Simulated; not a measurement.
# Bi2O2I2, r2SCAN: a self-consistent calculation at fixed positions

Program: an electronic-structure code (development build), plane waves with its own PAW datasets. The cell is strained, with displaced atoms. It was generated, and needn't be a real material.

## Input

Lengths are in Å, energies in eV and positions fractional. Keys for the starting density, mixing and convergence are left out.

```yaml
crystal:
  lattice:
    - [3.881296, -0.119586, -0.029142]
    - [-0.119586, 4.049186, -0.002944]
    - [-0.066797, -0.006749, 9.347489]
  atoms:
    - { symbol: Bi, position: [0.252831, 0.221947, 0.135774] }
    - { symbol: Bi, position: [0.763946, 0.760245, 0.876577] }
    - { symbol: O, position: [0.25458, 0.788321, 0.990808] }
    - { symbol: O, position: [0.748353, 0.260069, 0.000845] }
    - { symbol: I, position: [0.281085, 0.269782, 0.667215] }
    - { symbol: I, position: [0.781351, 0.758153, 0.339339] }
kpoints:
  mp_grid: { grid: [5, 5, 2], shift: [0.5, 0.0, 0.5] }
magnetization:
  spin_polarized: false
scf:
  occupations: { method: fermi_dirac }
  lower_state_search: "off"
hamiltonian:
  pseudopotentials: { kind: paw }
  xc: r2scan
basis:
  ecutwfc: 500
```

## Result

- Free energy: -41016.0425 eV per cell, -6836.0071 eV per atom (its zero depends on the PAW datasets)
- Energy extrapolated to zero smearing: -41016.0425 eV per cell
- Valence electrons: 76
- k-points at the start of the run: 25
- Spin: not polarised

Electrons near each atom are the smooth valence density's integral over a sphere (radii in Å: Bi 1.40, O 0.95, I 1.40). The spheres may overlap, only waves up to 11 Å⁻¹ are summed, and the values aren't ionic charges.

| Atom | Electrons |
|---|---|
| Bi 1 | 12.60 |
| Bi 2 | 12.66 |
| O 3 | 5.73 |
| O 4 | 5.69 |
| I 5 | 15.12 |
| I 6 | 15.10 |

Long-wave Fourier components of the smooth valence density, as its integral over the cell times exp(-iG·r), in electrons:

| h k l | d, Å | Re | Im |
|---|---|---|---|
| 0 0 1 | 9.347 | 14.0 | -0.03 |
| 0 0 2 | 4.673 | -3.27 | 1.15 |
| 0 1 0 | 4.044 | 2.38 | 0.04 |
| 1 0 0 | 3.876 | 0.49 | -0.06 |
| 0 1 -1 | 3.714 | -3.62 | 2.56 |
| 0 1 1 | 3.708 | 9.18 | -2.50 |
| 1 0 -1 | 3.599 | -6.36 | 3.35 |
| 1 0 1 | 3.562 | 6.68 | -3.09 |
| 0 0 3 | 3.116 | 17.5 | 0.91 |
| 0 1 -2 | 3.061 | 35.4 | 0.88 |
| 0 1 2 | 3.055 | -33.3 | 2.64 |
| 1 0 -2 | 3.005 | 32.5 | -2.34 |
| 1 0 2 | 2.962 | -32.1 | 6.13 |
| 1 -1 0 | 2.886 | 25.5 | -4.97 |

This state isn't known to be the ground state.
